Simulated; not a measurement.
# In2Sb4Se8Fe2, a composed functional: a self-consistent calculation at fixed positions

Program: an electronic-structure code (development build), plane waves with its own PAW datasets. The cell is a known structure type with other elements put in, at an estimated volume. It was generated, and needn't be a real material.

## Input

Lengths are in Å, energies in eV and positions fractional. Keys for the starting density, mixing and convergence are left out.

```yaml
crystal:
  lattice:
    - [0.0, 3.873506, 0.0]
    - [10.052531, -1.936753, 0.0]
    - [-4.602561, 1.936753, -10.189759]
  atoms:
    - { symbol: In, position: [0.33726, 0.11451, 0.43999] }
    - { symbol: In, position: [0.66274, 0.88549, 0.56001] }
    - { symbol: Sb, position: [0.04708, 0.31675, 0.22259] }
    - { symbol: Sb, position: [0.95292, 0.68325, 0.77741] }
    - { symbol: Sb, position: [0.29768, 0.68734, 0.09198] }
    - { symbol: Sb, position: [0.70232, 0.31266, 0.90802] }
    - { symbol: Se, position: [0.21209, 0.07956, 0.65538] }
    - { symbol: Se, position: [0.78791, 0.92044, 0.34462] }
    - { symbol: Se, position: [0.67978, 0.50055, 0.14099] }
    - { symbol: Se, position: [0.32022, 0.49945, 0.85901] }
    - { symbol: Se, position: [0.46155, 0.1378, 0.2147] }
    - { symbol: Se, position: [0.53845, 0.8622, 0.7853] }
    - { symbol: Se, position: [0.0972, 0.17155, 0.97715] }
    - { symbol: Se, position: [0.9028, 0.82845, 0.02285] }
    - { symbol: Fe, position: [0.89565, 0.3259, 0.5346] }
    - { symbol: Fe, position: [0.10435, 0.6741, 0.4654] }
kpoints:
  mp_grid: { grid: [5, 2, 2], shift: [0.0, 0.5, 0.0] }
magnetization:
  spin_polarized: false
scf:
  occupations: { method: fermi_dirac, width: 0.0127 }
  lower_state_search: "off"
hamiltonian:
  pseudopotentials: { kind: paw }
  xc: { exchange: r2scan, correlation: pbesol }
basis:
  ecutwfc: 500
```

## Result

- Free energy: -90119.5282 eV per cell, -5632.4705 eV per atom (its zero depends on the PAW datasets)
- Energy extrapolated to zero smearing: -90119.5184 eV per cell
- Valence electrons: 246
- k-points at the start of the run: 10
- Spin: not polarised

Electrons near each atom are the smooth valence density's integral over a sphere (radii in Å: In 1.40, Sb 1.40, Se 1.40, Fe 1.40). The spheres may overlap, only waves up to 11 Å⁻¹ are summed, and the values aren't ionic charges.

| Atom | Electrons |
|---|---|
| In 1 | 11.59 |
| In 2 | 11.59 |
| Sb 3 | 13.04 |
| Sb 4 | 13.04 |
| Sb 5 | 13.00 |
| Sb 6 | 13.00 |
| Se 7 | 15.18 |
| Se 8 | 15.18 |
| Se 9 | 15.17 |
| Se 10 | 15.17 |
| Se 11 | 15.14 |
| Se 12 | 15.14 |
| Se 13 | 15.15 |
| Se 14 | 15.15 |
| Fe 15 | 15.00 |
| Fe 16 | 15.00 |

Long-wave Fourier components of the smooth valence density, as its integral over the cell times exp(-iG·r), in electrons:

| h k l | d, Å | Re | Im |
|---|---|---|---|
| 0 0 1 | 10.190 | 15.0 | 0.00 |
| 0 1 0 | 9.161 | 12.6 | 0.00 |
| 0 1 -1 | 8.864 | -12.1 | 0.00 |
| 0 1 1 | 5.739 | -42.5 | 0.00 |
| 0 1 -2 | 5.521 | 0.57 | 0.00 |
| 0 0 2 | 5.095 | 13.5 | 0.00 |
| 0 2 -1 | 5.022 | -2.08 | 0.00 |
| 0 2 0 | 4.581 | -22.5 | 0.00 |
| 0 2 -2 | 4.432 | -12.9 | 0.00 |
| 0 1 2 | 3.833 | -5.30 | 0.00 |
| 1 0 0 | 3.784 | 16.0 | 0.00 |
| 1 -1 1 | 3.784 | 16.0 | 0.00 |
| 0 1 -3 | 3.723 | -11.4 | 0.00 |
| 0 2 1 | 3.653 | -15.4 | 0.00 |

This state isn't known to be the ground state.
